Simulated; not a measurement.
# Nd4Sb4Au4, revPBE: a self-consistent calculation at fixed positions

Program: an electronic-structure code (development build), plane waves with its own PAW datasets. The cell matches entry 4123310 of the Crystallography Open Database, at 1.033 times its volume per atom.

## Input

Lengths are in Å, energies in eV and positions fractional. Keys for the starting density, mixing and convergence are left out.

```yaml
crystal:
  lattice:
    - [2.315164, 4.009987, 0.0]
    - [-4.630337, 0.0, 0.0]
    - [0.0, 0.0, 16.65852]
  atoms:
    - { symbol: Nd, position: [0.0, 0.0, 0.0] }
    - { symbol: Nd, position: [0.0, 0.0, 0.5] }
    - { symbol: Sb, position: [0.66667, 0.33334, 0.10958] }
    - { symbol: Sb, position: [0.33333, 0.66666, 0.60958] }
    - { symbol: Sb, position: [0.66667, 0.33334, 0.39042] }
    - { symbol: Sb, position: [0.33333, 0.66666, 0.89042] }
    - { symbol: Au, position: [0.66667, 0.33334, 0.65955] }
    - { symbol: Au, position: [0.33333, 0.66666, 0.15955] }
    - { symbol: Au, position: [0.66667, 0.33334, 0.84045] }
    - { symbol: Au, position: [0.33333, 0.66666, 0.34045] }
    - { symbol: Nd, position: [0.0, 0.0, 0.25] }
    - { symbol: Nd, position: [0.0, 0.0, 0.75] }
kpoints:
  mp_grid: { grid: [5, 5, 1], shift: [0.0, 0.0, 0.5] }
magnetization:
  spin_polarized: false
scf:
  occupations: { method: fermi_dirac, width: 0.0832 }
  lower_state_search: "off"
hamiltonian:
  pseudopotentials: { kind: paw }
  xc: revpbe
basis:
  ecutwfc: 420
```

## Result

- Free energy: -107956.5573 eV per cell, -8996.3798 eV per atom (its zero depends on the PAW datasets)
- Energy extrapolated to zero smearing: -107955.5694 eV per cell
- Valence electrons: 192
- k-points at the start of the run: 5
- Spin: not polarised

Electrons near each atom are the smooth valence density's integral over a sphere (radii in Å: Nd 1.40, Sb 1.40, Au 1.40). The spheres may overlap, only waves up to 11 Å⁻¹ are summed, and the values aren't ionic charges.

| Atom | Electrons |
|---|---|
| Nd 1 | 11.50 |
| Nd 2 | 11.50 |
| Sb 3 | 13.21 |
| Sb 4 | 13.21 |
| Sb 5 | 13.21 |
| Sb 6 | 13.21 |
| Au 7 | 17.93 |
| Au 8 | 17.93 |
| Au 9 | 17.93 |
| Au 10 | 17.93 |
| Nd 11 | 11.51 |
| Nd 12 | 11.51 |

Long-wave Fourier components of the smooth valence density, as its integral over the cell times exp(-iG·r), in electrons:

| h k l | d, Å | Re | Im |
|---|---|---|---|
| 0 0 2 | 8.329 | -19.3 | 0.00 |
| 0 0 4 | 4.165 | -42.4 | 0.00 |
| 1 0 0 | 4.010 | -15.5 | 0.00 |
| 0 1 0 | 4.010 | -15.5 | 0.00 |
| 1 -1 0 | 4.010 | -15.5 | 0.00 |
| 1 0 1 | 3.899 | -17.7 | 0.00 |
| 1 0 -1 | 3.899 | 17.7 | 0.00 |
| 1 -1 1 | 3.899 | 17.7 | 0.00 |
| 1 -1 -1 | 3.899 | -17.7 | 0.00 |
| 0 1 1 | 3.899 | 17.7 | 0.00 |
| 0 1 -1 | 3.899 | -17.7 | 0.00 |
| 1 0 2 | 3.613 | 7.36 | 0.00 |
| 1 0 -2 | 3.613 | 7.36 | 0.00 |
| 0 1 2 | 3.613 | 7.36 | 0.00 |

This state isn't known to be the ground state.
